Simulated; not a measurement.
# Mg3Rb2, a composed functional: a self-consistent calculation at fixed positions

Program: an electronic-structure code (development build), plane waves with its own PAW datasets. The cell is a known structure type with other elements put in, at an estimated volume. It was generated, and needn't be a real material.

## Input

Lengths are in Å, energies in eV and positions fractional. Keys for the starting density, mixing and convergence are left out.

```yaml
crystal:
  lattice:
    - [4.989683, 0.0, 0.0]
    - [-2.494841, 4.321194, 0.0]
    - [0.0, 0.0, 7.888534]
  atoms:
    - { symbol: Mg, position: [0.3333, 0.6667, 0.63] }
    - { symbol: Mg, position: [0.6667, 0.3333, 0.37] }
    - { symbol: Rb, position: [0.3333, 0.6667, 0.235] }
    - { symbol: Rb, position: [0.6667, 0.3333, 0.765] }
    - { symbol: Mg, position: [0.0, 0.0, 0.0] }
kpoints:
  mp_grid: { grid: [4, 4, 3], shift: [0.0, 0.0, 0.0] }
magnetization:
  spin_polarized: false
scf:
  occupations: { method: fermi_dirac, width: 0.0553 }
  lower_state_search: "off"
hamiltonian:
  pseudopotentials: { kind: paw }
  xc: { exchange: { rpbe: 0.3, rpw86: 0.7 }, correlation: vwn5 }
basis:
  ecutwfc: 420
```

## Result

- Free energy: -12502.5556 eV per cell, -2500.5111 eV per atom (its zero depends on the PAW datasets)
- Energy extrapolated to zero smearing: -12502.5351 eV per cell
- Valence electrons: 48
- k-points at the start of the run: 17
- Spin: not polarised

Electrons near each atom are the smooth valence density's integral over a sphere (radii in Å: Mg 1.40, Rb 1.40). The spheres may overlap, only waves up to 11 Å⁻¹ are summed, and the values aren't ionic charges.

| Atom | Electrons |
|---|---|
| Mg 1 | 8.92 |
| Mg 2 | 8.92 |
| Rb 3 | 7.57 |
| Rb 4 | 7.57 |
| Mg 5 | 8.88 |

Long-wave Fourier components of the smooth valence density, as its integral over the cell times exp(-iG·r), in electrons:

| h k l | d, Å | Re | Im |
|---|---|---|---|
| 0 0 1 | 7.888 | -2.04 | 0.00 |
| 0 1 0 | 4.321 | -5.88 | 0.00 |
| 1 0 0 | 4.321 | -5.88 | 0.00 |
| 1 -1 0 | 4.321 | -5.90 | 0.00 |
| 0 0 2 | 3.944 | -3.73 | 0.00 |
| 0 1 1 | 3.790 | 11.9 | 0.00 |
| 0 1 -1 | 3.790 | 13.4 | 0.00 |
| 1 0 1 | 3.790 | 13.4 | 0.00 |
| 1 0 -1 | 3.790 | 11.9 | 0.00 |
| 1 -1 1 | 3.790 | 11.9 | 0.00 |
| 1 -1 -1 | 3.790 | 13.4 | 0.00 |
| 0 1 2 | 2.913 | 24.9 | 0.00 |
| 0 1 -2 | 2.913 | -1.96 | 0.00 |
| 1 0 2 | 2.913 | -1.96 | 0.00 |

This state isn't known to be the ground state.
